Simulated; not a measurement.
# Ti6Os6, PBE: a self-consistent calculation at fixed positions

Program: an electronic-structure code (development build), plane waves with its own PAW datasets. The cell is a slab in vacuum. It was generated, and needn't be a real material.

## Input

Lengths are in Å, energies in eV and positions fractional. Keys for the starting density, mixing and convergence are left out.

```yaml
crystal:
  lattice:
    - [3.105763, 0.0, 0.0]
    - [-0.022349, 3.078714, 0.0]
    - [0.0, 0.0, 31.124503]
  atoms:
    - { symbol: Ti, position: [0.500608, 0.440279, 0.07332] }
    - { symbol: Ti, position: [0.50761, 0.482509, 0.173661] }
    - { symbol: Ti, position: [0.546736, 0.489474, 0.27548] }
    - { symbol: Ti, position: [0.555742, 0.500994, 0.374835] }
    - { symbol: Ti, position: [0.554475, 0.496906, 0.474223] }
    - { symbol: Ti, position: [0.578696, 0.463414, 0.574261] }
    - { symbol: Os, position: [0.003205, 0.005713, 0.027707] }
    - { symbol: Os, position: [0.005673, 0.987675, 0.124563] }
    - { symbol: Os, position: [0.0346, 0.946759, 0.226741] }
    - { symbol: Os, position: [1.7e-05, 0.95513, 0.326705] }
    - { symbol: Os, position: [0.025708, 0.976511, 0.4248] }
    - { symbol: Os, position: [0.041231, 0.976169, 0.524202] }
kpoints:
  mp_grid: { grid: [6, 6, 1], shift: [0.0, 0.5, 0.0] }
magnetization:
  spin_polarized: false
scf:
  occupations: { method: fermi_dirac }
  lower_state_search: "off"
hamiltonian:
  pseudopotentials: { kind: paw }
  xc: pbe
basis:
  ecutwfc: 420
```

## Result

- Free energy: -83309.1845 eV per cell, -6942.4320 eV per atom (its zero depends on the PAW datasets)
- Energy extrapolated to zero smearing: -83309.0917 eV per cell
- Valence electrons: 168
- k-points at the start of the run: 18
- Spin: not polarised

Electrons near each atom are the smooth valence density's integral over a sphere (radii in Å: Ti 1.40, Os 1.40). The spheres may overlap, only waves up to 11 Å⁻¹ are summed, and the values aren't ionic charges.

| Atom | Electrons |
|---|---|
| Ti 1 | 11.42 |
| Ti 2 | 11.24 |
| Ti 3 | 11.33 |
| Ti 4 | 11.40 |
| Ti 5 | 11.32 |
| Ti 6 | 10.88 |
| Os 7 | 14.73 |
| Os 8 | 14.95 |
| Os 9 | 14.93 |
| Os 10 | 15.00 |
| Os 11 | 14.98 |
| Os 12 | 14.93 |

Long-wave Fourier components of the smooth valence density, as its integral over the cell times exp(-iG·r), in electrons:

| h k l | d, Å | Re | Im |
|---|---|---|---|
| 0 0 1 | 31.125 | -24.6 | -81.3 |
| 0 0 2 | 15.562 | 22.3 | -13.8 |
| 0 0 3 | 10.375 | -12.7 | -12.9 |
| 0 0 4 | 7.781 | 7.82 | -20.4 |
| 0 0 5 | 6.225 | -1.38 | -1.07 |
| 0 0 6 | 5.187 | -2.83 | -14.8 |
| 0 0 7 | 4.446 | 5.30 | -2.74 |
| 0 0 8 | 3.891 | -4.06 | -6.74 |
| 0 0 9 | 3.458 | 7.32 | -9.03 |
| 0 0 10 | 3.112 | -5.27 | -11.3 |
| 1 0 0 | 3.106 | 12.9 | 4.75 |
| 1 0 1 | 3.090 | 4.77 | -12.8 |
| 1 0 -1 | 3.090 | 3.60 | 3.56 |
| 0 1 0 | 3.079 | 10.9 | 3.02 |

This state isn't known to be the ground state.
